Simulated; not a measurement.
# TiC4Rb2, PBE: a self-consistent calculation at fixed positions

Program: an electronic-structure code (development build), plane waves with its own PAW datasets. The cell is a crystal's, with a point defect. It was generated, and needn't be a real material.

## Input

Lengths are in Å, energies in eV and positions fractional. Keys for the starting density, mixing and convergence are left out.

```yaml
crystal:
  lattice:
    - [5.083935, 0.054632, -0.016833]
    - [0.054632, 5.087654, -0.012033]
    - [-0.028309, -0.020237, 8.56879]
  atoms:
    - { symbol: Ti, position: [0.496943, 0.505118, 0.491467] }
    - { symbol: C, position: [0.125953, 0.493222, 0.49957] }
    - { symbol: C, position: [0.503065, 0.122633, 0.997316] }
    - { symbol: C, position: [0.876513, 0.500352, 0.501424] }
    - { symbol: C, position: [0.494093, 0.876062, 0.002176] }
    - { symbol: Rb, position: [0.000268, 0.00293, 0.246992] }
    - { symbol: Rb, position: [0.001929, 0.003368, 0.748501] }
kpoints:
  mp_grid: { grid: [4, 4, 2], shift: [0.5, 0.5, 0.0] }
magnetization:
  spin_polarized: false
scf:
  occupations: { method: fermi_dirac }
  lower_state_search: "off"
hamiltonian:
  pseudopotentials: { kind: paw }
  xc: pbe
total_charge: 2
basis:
  ecutwfc: 420
```

## Result

- Free energy: -10033.3773 eV per cell, -1433.3396 eV per atom (its zero depends on the PAW datasets)
- Energy extrapolated to zero smearing: -10033.2262 eV per cell
- Valence electrons: 44
- k-points at the start of the run: 16
- Spin: not polarised

Electrons near each atom are the smooth valence density's integral over a sphere (radii in Å: Ti 1.40, C 1.06, Rb 1.40). The spheres may overlap, only waves up to 11 Å⁻¹ are summed, and the values aren't ionic charges.

| Atom | Electrons |
|---|---|
| Ti 1 | 10.93 |
| C 2 | 4.29 |
| C 3 | 3.88 |
| C 4 | 4.25 |
| C 5 | 3.88 |
| Rb 6 | 7.40 |
| Rb 7 | 7.40 |

Long-wave Fourier components of the smooth valence density, as its integral over the cell times exp(-iG·r), in electrons:

| h k l | d, Å | Re | Im |
|---|---|---|---|
| 0 0 1 | 8.569 | -10.6 | -0.53 |
| 0 1 0 | 5.087 | 1.51 | -0.08 |
| 1 0 0 | 5.083 | 2.07 | -0.37 |
| 1 0 -1 | 4.384 | -1.98 | -0.30 |
| 0 1 -1 | 4.383 | 19.8 | -0.59 |
| 0 1 1 | 4.365 | 19.9 | 0.33 |
| 1 0 1 | 4.359 | -1.93 | 0.61 |
| 0 0 2 | 4.284 | 9.54 | 0.58 |
| 1 1 0 | 3.635 | 10.5 | -0.46 |
| 1 -1 0 | 3.558 | 10.4 | 0.62 |
| 1 1 -1 | 3.356 | -7.58 | 0.49 |
| 1 1 1 | 3.337 | -7.50 | -0.34 |
| 1 -1 -1 | 3.287 | -7.96 | -0.10 |
| 1 0 -2 | 3.287 | -18.3 | 0.92 |

This state isn't known to be the ground state.
